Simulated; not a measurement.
# Eu4Si2, HSE06: a self-consistent calculation at fixed positions

Program: an electronic-structure code (development build), plane waves with its own PAW datasets. The cell is a known structure type with other elements put in, at an estimated volume. It was generated, and needn't be a real material.

## Input

Lengths are in Å, energies in eV and positions fractional. Keys for the starting density, mixing and convergence are left out.

```yaml
crystal:
  lattice:
    - [4.51717737, 0.0, 0.0]
    - [0.0, 4.51717737, 0.0]
    - [0.0, 0.0, 8.38214831]
  atoms:
    - { symbol: Eu, position: [0.75, 0.25, 0.0], spin: 7.0 }
    - { symbol: Eu, position: [0.25, 0.75, 0.0], spin: 7.0 }
    - { symbol: Eu, position: [0.25, 0.25, 0.3452], spin: 7.0 }
    - { symbol: Eu, position: [0.75, 0.75, 0.6548], spin: 7.0 }
    - { symbol: Si, position: [0.25, 0.25, 0.71946] }
    - { symbol: Si, position: [0.75, 0.75, 0.28054] }
kpoints:
  mp_grid: { grid: [4, 4, 2], shift: [0, 0, 0] }
magnetization:
  spin_polarized: true
scf:
  occupations: { method: fermi_dirac, width: 0.0259 }
hamiltonian:
  pseudopotentials: { kind: paw }
  xc: hse06
basis:
  ecutwfc: 420
```

## Result

- Free energy: -36348.8287 eV per cell, -6058.1381 eV per atom (its zero depends on the PAW datasets)
- Energy extrapolated to zero smearing: -36348.8247 eV per cell
- Valence electrons: 76
- k-points at the start of the run: 12
- Spin: collinear
- Total spin moment of the cell: about 28.2 μB

Electrons near each atom are the smooth valence density's integral over a sphere (radii in Å: Eu 1.40, Si 1.40). The spheres may overlap, only waves up to 11 Å⁻¹ are summed, and the values aren't ionic charges. The spin moments are the program's own, from other spheres that don't overlap.

| Atom | Electrons | Spin moment, μB |
|---|---|---|
| Eu 1 | 14.97 | 7.03 |
| Eu 2 | 14.97 | 7.03 |
| Eu 3 | 14.83 | 6.89 |
| Eu 4 | 14.83 | 6.89 |
| Si 5 | 3.16 | -0.23 |
| Si 6 | 3.16 | -0.23 |

Long-wave Fourier components of the smooth valence density, as its integral over the cell times exp(-iG·r), in electrons:

| h k l | d, Å | Re | Im |
|---|---|---|---|
| 0 0 1 | 8.382 | 12.2 | 0.00 |
| 0 0 2 | 4.191 | 11.3 | 0.00 |
| 0 1 1 | 3.977 | -15.6 | 0.00 |
| 0 1 -1 | 3.977 | 15.6 | 0.00 |
| 1 0 1 | 3.977 | -15.6 | 0.00 |
| 1 0 -1 | 3.977 | 15.6 | 0.00 |
| 1 1 0 | 3.194 | -2.58 | 0.00 |
| 1 -1 0 | 3.194 | 2.58 | 0.00 |
| 0 1 2 | 3.072 | 17.8 | 0.00 |
| 0 1 -2 | 3.072 | -17.8 | 0.00 |
| 1 0 2 | 3.072 | 17.8 | 0.00 |
| 1 0 -2 | 3.072 | -17.8 | 0.00 |
| 1 1 1 | 2.985 | 30.8 | 0.00 |
| 1 1 -1 | 2.985 | 30.8 | 0.00 |

This state isn't known to be the ground state.
